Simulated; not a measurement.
# Be2Si, PBE: a self-consistent calculation at fixed positions

Program: an electronic-structure code (development build), plane waves with its own PAW datasets. The cell is a known structure type with other elements put in, at an estimated volume. It was generated, and needn't be a real material.

## Input

Lengths are in Å, energies in eV and positions fractional. Keys for the starting density, mixing and convergence are left out.

```yaml
crystal:
  lattice:
    - [0.0, 2.636692, 2.636692]
    - [2.636692, 0.0, 2.636692]
    - [2.636692, 2.636692, 0.0]
  atoms:
    - { symbol: Be, position: [0.25, 0.25, 0.25], spin: 0.3333 }
    - { symbol: Be, position: [0.75, 0.75, 0.75], spin: 0.3333 }
    - { symbol: Si, position: [0.0, 0.0, 0.0], spin: 0.3333 }
kpoints:
  mp_grid: { grid: [6, 6, 6], shift: [0.0, 0.0, 0.0] }
magnetization:
  spin_polarized: true
scf:
  occupations: { method: fermi_dirac, width: 0.0543 }
hamiltonian:
  pseudopotentials: { kind: paw }
  xc: pbe
basis:
  ecutwfc: 420
total_charge: -1.0
```

## Result

- Free energy: -812.7794 eV per cell, -270.9265 eV per atom (its zero depends on the PAW datasets)
- Energy extrapolated to zero smearing: -812.7764 eV per cell
- Valence electrons: 9
- k-points at the start of the run: 16
- Spin: collinear, with every site's spin moment under 0.01 μB

Electrons near each atom are the smooth valence density's integral over a sphere (radii in Å: Be 1.31, Si 1.40). The spheres may overlap, only waves up to 11 Å⁻¹ are summed, and the values aren't ionic charges.

| Atom | Electrons |
|---|---|
| Be 1 | 2.35 |
| Be 2 | 2.35 |
| Si 3 | 4.05 |

Long-wave Fourier components of the smooth valence density, as its integral over the cell times exp(-iG·r), in electrons:

| h k l | d, Å | Re | Im |
|---|---|---|---|
| 0 1 0 | 3.045 | 1.18 | 0.00 |
| 1 0 0 | 3.045 | 1.18 | 0.00 |
| 1 1 1 | 3.045 | 1.18 | 0.00 |
| 0 0 1 | 3.045 | 1.18 | 0.00 |
| 0 1 1 | 2.637 | -0.08 | 0.00 |
| 1 0 1 | 2.637 | -0.08 | 0.00 |
| 1 1 0 | 2.637 | -0.08 | 0.00 |
| 1 -1 0 | 1.864 | -0.11 | 0.00 |
| 0 1 -1 | 1.864 | -0.11 | 0.00 |
| 1 0 -1 | 1.864 | -0.11 | 0.00 |
| 1 2 1 | 1.864 | -0.11 | 0.00 |
| 2 1 1 | 1.864 | -0.11 | 0.00 |
| 1 1 2 | 1.864 | -0.11 | 0.00 |
| 0 2 1 | 1.590 | -0.25 | 0.00 |

This state isn't known to be the ground state.
